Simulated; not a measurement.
# HfSn, r2SCAN: a self-consistent calculation at fixed positions

Program: an electronic-structure code (development build), plane waves with its own PAW datasets. The system is an isolated atom, molecule or cluster in a periodic box.

## Input

Lengths are in Å, energies in eV and positions fractional. Keys for the starting density, mixing and convergence are left out.

```yaml
crystal:
  lattice:
    - [13.505559, 0.0, 0.0]
    - [0.0, 12.3962, 0.0]
    - [0.0, 0.0, 11.167508]
  atoms:
    - { symbol: Hf, position: [0.227962, 0.49067, 0.492059] }
    - { symbol: Sn, position: [0.057816, 0.649419, 0.681888] }
kpoints:
  mp_grid: { grid: [1, 1, 1], shift: [0.0, 0.0, 0.0] }
magnetization:
  spin_polarized: false
scf:
  occupations: { method: fermi_dirac, width: 0.0699 }
  lower_state_search: "off"
hamiltonian:
  pseudopotentials: { kind: paw }
  xc: r2scan
basis:
  ecutwfc: 500
```

## Result

- Free energy: -21761.8667 eV per cell, -10880.9333 eV per atom (its zero depends on the PAW datasets)
- Energy extrapolated to zero smearing: -21761.7315 eV per cell
- Valence electrons: 40
- k-points at the start of the run: 1
- Spin: not polarised

Electrons near each atom are the smooth valence density's integral over a sphere (radii in Å: Hf 1.40, Sn 1.40). The spheres may overlap, only waves up to 11 Å⁻¹ are summed, and the values aren't ionic charges.

| Atom | Electrons |
|---|---|
| Hf 1 | 23.56 |
| Sn 2 | 11.96 |

Long-wave Fourier components of the smooth valence density, as its integral over the cell times exp(-iG·r), in electrons:

| h k l | d, Å | Re | Im |
|---|---|---|---|
| 1 0 0 | 13.506 | 16.2 | -29.8 |
| 0 1 0 | 12.396 | -33.0 | 9.49 |
| 0 0 1 | 11.168 | -30.4 | 11.0 |
| 1 1 0 | 9.133 | -8.26 | 36.6 |
| 1 -1 0 | 9.133 | -13.0 | 17.3 |
| 1 0 1 | 8.606 | -5.37 | 36.8 |
| 1 0 -1 | 8.606 | -11.5 | 15.1 |
| 0 1 1 | 8.297 | 17.8 | -8.69 |
| 0 1 -1 | 8.297 | 36.8 | 2.83 |
| 1 1 1 | 7.070 | -3.84 | -30.9 |
| 1 1 -1 | 7.070 | 15.8 | -25.3 |
| 1 -1 1 | 7.070 | 13.6 | -30.1 |
| 1 -1 -1 | 7.070 | -0.94 | -11.4 |
| 2 0 0 | 6.753 | -13.3 | -14.7 |

This state isn't known to be the ground state.
